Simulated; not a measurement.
# Se2CrK, HSE06: a self-consistent calculation at fixed positions

Program: an electronic-structure code (development build), plane waves with its own PAW datasets. The cell matches entry 4004049 of the Crystallography Open Database, at 0.986 times its volume per atom.

## Input

Lengths are in Å, energies in eV and positions fractional. Keys for the starting density, mixing and convergence are left out.

```yaml
crystal:
  lattice:
    - [0.0, 3.783134, 0.0]
    - [3.276603, -1.891567, 0.0]
    - [-1.090632, -1.891567, -7.357066]
  atoms:
    - { symbol: Se, position: [0.95442, 0.72715, 0.18169] }
    - { symbol: Se, position: [0.04558, 0.27285, 0.81831] }
    - { symbol: Cr, position: [0.5, 0.0, 0.0], spin: 3.0 }
    - { symbol: K, position: [0.5, 0.5, 0.5] }
kpoints:
  mp_grid: { grid: [4, 3, 1], shift: [0, 0, 0] }
magnetization:
  spin_polarized: true
scf:
  occupations: { method: fermi_dirac, width: 0.0319 }
hamiltonian:
  pseudopotentials: { kind: paw }
  xc: hse06
basis:
  ecutwfc: 420
```

## Result

The hybrid ran on the mesh above. Its free energy and density were then corrected to a 6×6×3 mesh, by adding the change that a PBE run showed between the two meshes.

- Free energy: -15860.7175 eV per cell, -3965.1794 eV per atom (its zero depends on the PAW datasets)
- Valence electrons: 55
- k-points at the start of the run: 7
- Spin: collinear
- Total spin moment of the cell: about 3.0 μB

Electrons near each atom are the smooth valence density's integral over a sphere (radii in Å: Se 1.40, Cr 1.40, K 1.40). The spheres may overlap, only waves up to 11 Å⁻¹ are summed, and the values aren't ionic charges. The spin moments are the program's own, from other spheres that don't overlap.

| Atom | Electrons | Spin moment, μB |
|---|---|---|
| Se 1 | 15.15 | -0.13 |
| Se 2 | 15.15 | -0.13 |
| Cr 3 | 13.19 | 3.06 |
| K 4 | 7.90 | -0.01 |

Long-wave Fourier components of the smooth valence density, as its integral over the cell times exp(-iG·r), in electrons:

| h k l | d, Å | Re | Im |
|---|---|---|---|
| 0 0 1 | 7.357 | 17.4 | 0.00 |
| 0 0 2 | 3.679 | 0.17 | 0.00 |
| 0 1 0 | 3.241 | 1.09 | 0.00 |
| 1 0 -1 | 3.241 | -1.11 | 0.00 |
| 1 -1 0 | 3.241 | -1.11 | 0.00 |
| 1 0 0 | 3.141 | 6.78 | 0.00 |
| 1 -1 -1 | 3.141 | 6.78 | 0.00 |
| 0 1 -1 | 3.141 | -6.79 | 0.00 |
| 0 1 1 | 2.818 | 31.3 | 0.00 |
| 1 0 -2 | 2.817 | -31.3 | 0.00 |
| 1 -1 1 | 2.817 | -31.3 | 0.00 |
| 1 0 1 | 2.631 | 8.94 | 0.00 |
| 1 -1 -2 | 2.631 | 8.94 | 0.00 |
| 0 1 -2 | 2.631 | -8.93 | 0.00 |

This state isn't known to be the ground state.
